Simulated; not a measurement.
# Ti4Hf2, r2SCAN: a self-consistent calculation at fixed positions

Program: an electronic-structure code (development build), plane waves with its own PAW datasets. The cell is a known structure type with other elements put in, then strained and with its atoms displaced. It was generated, and needn't be a real material.

## Input

Lengths are in Å, energies in eV and positions fractional. Keys for the starting density, mixing and convergence are left out.

```yaml
crystal:
  lattice:
    - [-0.249076, 3.823921, 3.830922]
    - [3.574425, -0.147018, 3.728864]
    - [3.453524, 3.600961, -0.026116]
  atoms:
    - { symbol: Ti, position: [0.60588, 0.622892, 0.636828], spin: 1.0 }
    - { symbol: Ti, position: [0.119757, 0.633607, 0.632374], spin: 1.0 }
    - { symbol: Ti, position: [0.6239, 0.626701, 0.131517], spin: -1.0 }
    - { symbol: Ti, position: [0.610901, 0.11773, 0.629797], spin: -1.0 }
    - { symbol: Hf, position: [0.9996, 0.986478, 0.007457] }
    - { symbol: Hf, position: [0.25002, 0.277014, 0.235917] }
  symmetry: { detect: false, time_reversal: true }
kpoints:
  mp_grid: { grid: [4, 4, 4], shift: [0.0, 0.0, 0.0] }
magnetization:
  spin_polarized: true
scf:
  occupations: { method: tetrahedron }
  lower_state_search: "off"
hamiltonian:
  pseudopotentials: { kind: paw }
  xc: r2scan
basis:
  ecutwfc: 500
```

## Result

- Free energy: -41481.9278 eV per cell, -6913.6546 eV per atom (its zero depends on the PAW datasets)
- Valence electrons: 100
- k-points at the start of the run: 36
- Spin: collinear
- Total spin moment of the cell: about -4.8 μB

Electrons near each atom are the smooth valence density's integral over a sphere (radii in Å: Ti 1.40, Hf 1.40). The spheres may overlap, only waves up to 11 Å⁻¹ are summed, and the values aren't ionic charges. The spin moments are the program's own, from other spheres that don't overlap.

| Atom | Electrons | Spin moment, μB |
|---|---|---|
| Ti 1 | 11.31 | -0.64 |
| Ti 2 | 11.20 | -0.55 |
| Ti 3 | 11.29 | -0.61 |
| Ti 4 | 11.21 | -0.61 |
| Hf 5 | 24.02 | -0.28 |
| Hf 6 | 24.03 | -0.28 |

Long-wave Fourier components of the smooth valence density, as its integral over the cell times exp(-iG·r), in electrons:

| h k l | d, Å | Re | Im |
|---|---|---|---|
| 1 0 0 | 4.537 | 6.86 | -9.29 |
| 0 1 0 | 4.377 | 4.95 | -5.21 |
| 0 0 1 | 4.187 | 10.5 | -8.09 |
| 1 1 1 | 4.144 | 9.15 | 9.15 |
| 1 1 0 | 3.791 | 0.35 | 5.10 |
| 1 0 1 | 3.771 | 1.38 | -2.63 |
| 0 1 1 | 3.624 | -1.02 | 2.37 |
| 1 -1 0 | 2.753 | 32.5 | 1.38 |
| 2 1 1 | 2.697 | 32.2 | -0.53 |
| 1 0 -1 | 2.664 | 31.7 | 0.61 |
| 0 1 -1 | 2.651 | 31.1 | -2.13 |
| 1 2 1 | 2.577 | 30.5 | -4.42 |
| 1 1 2 | 2.493 | 30.2 | 0.38 |
| 2 0 1 | 2.352 | 19.7 | 23.2 |

This state isn't known to be the ground state.
